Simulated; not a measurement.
# Sb8Be8Na7, r2SCAN: a self-consistent calculation at fixed positions

Program: an electronic-structure code (development build), plane waves with its own PAW datasets. The cell is a crystal's, with a point defect. It was generated, and needn't be a real material.

## Input

Lengths are in Å, energies in eV and positions fractional. Keys for the starting density, mixing and convergence are left out.

```yaml
crystal:
  lattice:
    - [8.668044, -0.078033, 0.03797]
    - [-4.4016, 7.267774, 0.139496]
    - [0.042698, 0.205785, 9.233246]
  atoms:
    - { symbol: Sb, position: [0.187876, 0.354165, 0.236988] }
    - { symbol: Sb, position: [0.189832, 0.851803, 0.249736] }
    - { symbol: Sb, position: [0.687041, 0.364534, 0.241685] }
    - { symbol: Sb, position: [0.682443, 0.839279, 0.266582] }
    - { symbol: Sb, position: [0.329786, 0.145622, 0.764012] }
    - { symbol: Sb, position: [0.30703, 0.657661, 0.739773] }
    - { symbol: Sb, position: [0.856092, 0.184097, 0.742979] }
    - { symbol: Sb, position: [0.865289, 0.67716, 0.77004] }
    - { symbol: Be, position: [0.177206, 0.328693, 0.742452] }
    - { symbol: Be, position: [0.180376, 0.824657, 0.755338] }
    - { symbol: Be, position: [0.697496, 0.359318, 0.739451] }
    - { symbol: Be, position: [0.660352, 0.836591, 0.74492] }
    - { symbol: Be, position: [0.320473, 0.15739, 0.252504] }
    - { symbol: Be, position: [0.353316, 0.672549, 0.267958] }
    - { symbol: Be, position: [0.840489, 0.166239, 0.236043] }
    - { symbol: Be, position: [0.849774, 0.674078, 0.265997] }
    - { symbol: Na, position: [0.016583, 0.988787, 0.981656] }
    - { symbol: Na, position: [0.01229, 0.495552, 0.995753] }
    - { symbol: Na, position: [0.490356, 0.005077, 0.011333] }
    - { symbol: Na, position: [0.991655, 0.999422, 0.492755] }
    - { symbol: Na, position: [0.990891, 0.495623, 0.496573] }
    - { symbol: Na, position: [0.515645, 0.996387, 0.492563] }
    - { symbol: Na, position: [0.499573, 0.504501, 0.503332] }
kpoints:
  mp_grid: { grid: [3, 3, 2], shift: [0.5, 0.5, 0.5] }
magnetization:
  spin_polarized: false
scf:
  occupations: { method: fermi_dirac }
  lower_state_search: "off"
hamiltonian:
  pseudopotentials: { kind: paw }
  xc: r2scan
basis:
  ecutwfc: 500
```

## Result

- Free energy: -63162.8547 eV per cell, -2746.2111 eV per atom (its zero depends on the PAW datasets)
- Energy extrapolated to zero smearing: -63162.7692 eV per cell
- Valence electrons: 199
- k-points at the start of the run: 9
- Spin: not polarised

Electrons near each atom are the smooth valence density's integral over a sphere (radii in Å: Sb 1.40, Be 1.31, Na 1.40). The spheres may overlap, only waves up to 11 Å⁻¹ are summed, and the values aren't ionic charges.

| Atom | Electrons |
|---|---|
| Sb 1 | 13.24 |
| Sb 2 | 13.32 |
| Sb 3 | 13.22 |
| Sb 4 | 13.28 |
| Sb 5 | 13.22 |
| Sb 6 | 13.31 |
| Sb 7 | 13.26 |
| Sb 8 | 13.28 |
| Be 9 | 1.72 |
| Be 10 | 2.08 |
| Be 11 | 1.63 |
| Be 12 | 1.43 |
| Be 13 | 1.74 |
| Be 14 | 1.73 |
| Be 15 | 1.61 |
| Be 16 | 1.79 |
| Na 17 | 8.23 |
| Na 18 | 8.24 |
| Na 19 | 8.20 |
| Na 20 | 8.21 |
| Na 21 | 8.23 |
| Na 22 | 8.20 |
| Na 23 | 8.19 |

Long-wave Fourier components of the smooth valence density, as its integral over the cell times exp(-iG·r), in electrons:

| h k l | d, Å | Re | Im |
|---|---|---|---|
| 0 0 1 | 9.226 | -7.09 | -0.23 |
| 1 -1 0 | 7.494 | -11.0 | -2.56 |
| 1 0 0 | 7.371 | 13.9 | -4.48 |
| 0 1 0 | 7.223 | 6.62 | 2.31 |
| 1 -1 -1 | 5.859 | -8.10 | -3.73 |
| 1 0 1 | 5.847 | 12.6 | 3.00 |
| 0 1 1 | 5.814 | 7.41 | -1.28 |
| 1 -1 1 | 5.775 | -5.55 | -10.5 |
| 1 0 -1 | 5.674 | 5.64 | -12.1 |
| 0 1 -1 | 5.569 | 5.53 | -3.50 |
| 0 0 2 | 4.613 | -48.9 | 4.30 |
| 2 -1 0 | 4.333 | 6.28 | 1.92 |
| 1 -2 0 | 4.243 | 6.63 | -4.18 |
| 1 1 0 | 4.176 | -7.89 | -1.68 |

This state isn't known to be the ground state.
